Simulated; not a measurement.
# S8Cu2Rb2La4, a composed functional: a self-consistent calculation at fixed positions

Program: an electronic-structure code (development build), plane waves with its own PAW datasets. The cell is a known structure type with other elements put in, then strained and with its atoms displaced. It was generated, and needn't be a real material.

## Input

Lengths are in Å, energies in eV and positions fractional. Keys for the starting density, mixing and convergence are left out.

```yaml
crystal:
  lattice:
    - [4.09752, -0.032448, -0.045302]
    - [2.104251, -7.084121, 0.089906]
    - [0.155451, 0.225847, -13.411961]
  atoms:
    - { symbol: S, position: [0.256256, 0.477198, 0.388894] }
    - { symbol: S, position: [0.745663, 0.515983, 0.889768] }
    - { symbol: S, position: [0.733184, 0.523983, 0.607944] }
    - { symbol: S, position: [0.27055, 0.474632, 0.108853] }
    - { symbol: S, position: [0.426085, 0.147702, 0.749983] }
    - { symbol: S, position: [0.578516, 0.854111, 0.246876] }
    - { symbol: Cu, position: [0.854198, 0.319989, 0.750365] }
    - { symbol: Cu, position: [0.168598, 0.668333, 0.25276] }
    - { symbol: Rb, position: [0.108857, 0.784602, 0.751498] }
    - { symbol: Rb, position: [0.888328, 0.219852, 0.253161] }
    - { symbol: S, position: [0.002115, 0.998985, 0.002801] }
    - { symbol: S, position: [0.99841, 0.997958, 0.503905] }
    - { symbol: La, position: [0.362301, 0.262669, 0.939475] }
    - { symbol: La, position: [0.634579, 0.73647, 0.439421] }
    - { symbol: La, position: [0.624356, 0.734794, 0.063109] }
    - { symbol: La, position: [0.379387, 0.264847, 0.565535] }
kpoints:
  mp_grid: { grid: [5, 3, 2], shift: [0.5, 0.5, 0.0] }
magnetization:
  spin_polarized: false
scf:
  occupations: { method: fermi_dirac, width: 0.0149 }
  lower_state_search: "off"
hamiltonian:
  pseudopotentials: { kind: paw }
  xc: { exchange: { slater: 0.39, rpbe: 0.61 }, correlation: lda }
basis:
  ecutwfc: 420
```

## Result

- Free energy: -51911.3089 eV per cell, -3244.4568 eV per atom (its zero depends on the PAW datasets)
- Energy extrapolated to zero smearing: -51911.3089 eV per cell
- Valence electrons: 148
- k-points at the start of the run: 16
- Spin: not polarised

Electrons near each atom are the smooth valence density's integral over a sphere (radii in Å: S 1.32, Cu 1.40, Rb 1.40, La 1.40). The spheres may overlap, only waves up to 11 Å⁻¹ are summed, and the values aren't ionic charges.

| Atom | Electrons |
|---|---|
| S 1 | 5.51 |
| S 2 | 5.53 |
| S 3 | 5.50 |
| S 4 | 5.53 |
| S 5 | 5.57 |
| S 6 | 5.54 |
| Cu 7 | 18.71 |
| Cu 8 | 18.69 |
| Rb 9 | 7.49 |
| Rb 10 | 7.49 |
| S 11 | 5.42 |
| S 12 | 5.44 |
| La 13 | 8.32 |
| La 14 | 8.31 |
| La 15 | 8.33 |
| La 16 | 8.33 |

Long-wave Fourier components of the smooth valence density, as its integral over the cell times exp(-iG·r), in electrons:

| h k l | d, Å | Re | Im |
|---|---|---|---|
| 0 0 1 | 13.404 | -0.18 | 0.13 |
| 0 1 0 | 7.064 | -20.6 | -0.86 |
| 0 0 2 | 6.702 | -22.1 | -0.04 |
| 0 1 -1 | 6.336 | -36.2 | -1.87 |
| 0 1 1 | 6.166 | 36.4 | 0.88 |
| 0 1 -2 | 4.944 | 11.4 | 1.55 |
| 0 1 2 | 4.784 | 11.0 | 0.16 |
| 0 0 3 | 4.468 | 1.02 | 0.24 |
| 1 1 0 | 3.952 | 8.80 | -0.43 |
| 1 0 0 | 3.917 | 9.99 | -1.07 |
| 0 1 -3 | 3.834 | 4.15 | 0.59 |
| 1 1 1 | 3.804 | 20.5 | -1.70 |
| 1 0 1 | 3.792 | -19.5 | 1.35 |
| 1 1 -1 | 3.777 | -21.1 | 0.02 |

This state isn't known to be the ground state.
